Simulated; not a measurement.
# O6B2Ni2, a composed functional: a self-consistent calculation at fixed positions

Program: an electronic-structure code (development build), plane waves with its own PAW datasets. The cell is a known structure type with other elements put in, at an estimated volume. It was generated, and needn't be a real material.

## Input

Lengths are in Å, energies in eV and positions fractional. Keys for the starting density, mixing and convergence are left out.

```yaml
crystal:
  lattice:
    - [2.197021, 0.0, 0.0]
    - [1.09851, -3.593137, 0.0]
    - [0.0, 0.0, -5.45061]
  atoms:
    - { symbol: O, position: [0.073, 0.854, 0.75] }
    - { symbol: O, position: [0.927, 0.146, 0.25] }
    - { symbol: B, position: [0.0, 0.0, 0.0] }
    - { symbol: B, position: [0.0, 0.0, 0.5] }
    - { symbol: O, position: [0.363, 0.274, 0.559] }
    - { symbol: O, position: [0.637, 0.726, 0.059] }
    - { symbol: O, position: [0.637, 0.726, 0.441] }
    - { symbol: O, position: [0.363, 0.274, 0.941] }
    - { symbol: Ni, position: [0.253, 0.494, 0.25] }
    - { symbol: Ni, position: [0.747, 0.506, 0.75] }
kpoints:
  mp_grid: { grid: [6, 3, 2], shift: [0, 0, 0] }
magnetization:
  spin_polarized: false
scf:
  occupations: { method: gaussian, width: 0.0504 }
hamiltonian:
  pseudopotentials: { kind: paw }
  xc: { exchange: pbesol, correlation: pbesol, exx: { coeff: 0.34 } }
basis:
  ecutwfc: 420
```

## Result

The hybrid ran on the mesh above. Its free energy and density were then corrected to a 8×5×4 mesh, by adding the change that a PBEsol run showed between the two meshes.

- Free energy: -15290.8424 eV per cell, -1529.0842 eV per atom (its zero depends on the PAW datasets)
- Valence electrons: 78
- k-points at the start of the run: 20
- Spin: not polarised

Electrons near each atom are the smooth valence density's integral over a sphere (radii in Å: O 0.95, B 1.15, Ni 1.38). The spheres may overlap, only waves up to 11 Å⁻¹ are summed, and the values aren't ionic charges.

| Atom | Electrons |
|---|---|
| O 1 | 6.48 |
| O 2 | 6.48 |
| B 3 | 6.54 |
| B 4 | 6.54 |
| O 5 | 6.43 |
| O 6 | 6.43 |
| O 7 | 6.43 |
| O 8 | 6.43 |
| Ni 9 | 23.14 |
| Ni 10 | 23.14 |

Long-wave Fourier components of the smooth valence density, as its integral over the cell times exp(-iG·r), in electrons:

| h k l | d, Å | Re | Im |
|---|---|---|---|
| 0 1 0 | 3.593 | -23.0 | 0.00 |
| 0 1 1 | 3.000 | -1.71 | 0.00 |
| 0 1 -1 | 3.000 | 1.71 | 0.00 |
| 0 0 2 | 2.725 | -19.4 | 0.00 |
| 0 1 2 | 2.171 | 17.8 | 0.00 |
| 0 1 -2 | 2.171 | 17.8 | 0.00 |
| 1 0 0 | 2.101 | -1.98 | 0.00 |
| 1 1 0 | 2.101 | -1.97 | 0.00 |
| 1 0 1 | 1.960 | -14.8 | 0.00 |
| 1 0 -1 | 1.960 | 14.8 | 0.00 |
| 1 1 1 | 1.960 | 14.8 | 0.00 |
| 1 1 -1 | 1.960 | -14.8 | 0.00 |
| 0 2 0 | 1.797 | 8.24 | 0.00 |
| 0 2 1 | 1.706 | -4.33 | 0.00 |

This state isn't known to be the ground state.
